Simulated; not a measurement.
# Pd3Lu, PBEsol: a self-consistent calculation at fixed positions

Program: an electronic-structure code (development build), plane waves with its own PAW datasets. The cell is a known structure type with other elements put in, then strained and with its atoms displaced. It was generated, and needn't be a real material.

## Input

Lengths are in Å, energies in eV and positions fractional. Keys for the starting density, mixing and convergence are left out.

```yaml
crystal:
  lattice:
    - [3.97628, -0.02678, 0.002979]
    - [-0.02678, 3.992298, -0.026416]
    - [0.002979, -0.026416, 4.023867]
  atoms:
    - { symbol: Pd, position: [0.87163, 0.477125, 0.463688] }
    - { symbol: Pd, position: [0.421012, 0.968653, 0.417936] }
    - { symbol: Pd, position: [0.480854, 0.46605, 0.899208] }
    - { symbol: Lu, position: [0.934521, 0.995435, 0.028012] }
kpoints:
  mp_grid: { grid: [5, 5, 5], shift: [0.5, 0.5, 0.5] }
magnetization:
  spin_polarized: false
scf:
  occupations: { method: fermi_dirac }
  lower_state_search: "off"
hamiltonian:
  pseudopotentials: { kind: paw }
  xc: pbesol
basis:
  ecutwfc: 420
```

## Result

- Free energy: -35333.6119 eV per cell, -8833.4030 eV per atom (its zero depends on the PAW datasets)
- Energy extrapolated to zero smearing: -35333.5837 eV per cell
- Valence electrons: 79
- k-points at the start of the run: 63
- Spin: not polarised

Electrons near each atom are the smooth valence density's integral over a sphere (radii in Å: Pd 1.40, Lu 1.40). The spheres may overlap, only waves up to 11 Å⁻¹ are summed, and the values aren't ionic charges.

| Atom | Electrons |
|---|---|
| Pd 1 | 17.63 |
| Pd 2 | 17.55 |
| Pd 3 | 17.58 |
| Lu 4 | 23.29 |

Long-wave Fourier components of the smooth valence density, as its integral over the cell times exp(-iG·r), in electrons:

| h k l | d, Å | Re | Im |
|---|---|---|---|
| 0 0 1 | 4.024 | 5.03 | -5.34 |
| 0 1 0 | 3.992 | 6.02 | -1.67 |
| 1 0 0 | 3.976 | 1.66 | 9.65 |
| 0 1 -1 | 2.853 | 6.67 | 10.5 |
| 1 -1 0 | 2.836 | 7.09 | -4.94 |
| 1 0 1 | 2.830 | 8.24 | -3.82 |
| 1 0 -1 | 2.826 | 5.94 | 8.40 |
| 0 1 1 | 2.815 | 11.0 | -13.9 |
| 1 1 0 | 2.798 | 10.5 | -5.33 |
| 1 -1 1 | 2.329 | 33.8 | 21.2 |
| 1 -1 -1 | 2.307 | 35.7 | 3.45 |
| 1 1 -1 | 2.306 | 35.8 | 13.1 |
| 1 1 1 | 2.288 | 25.2 | 27.5 |
| 0 0 2 | 2.012 | 24.5 | 12.5 |

This state isn't known to be the ground state.
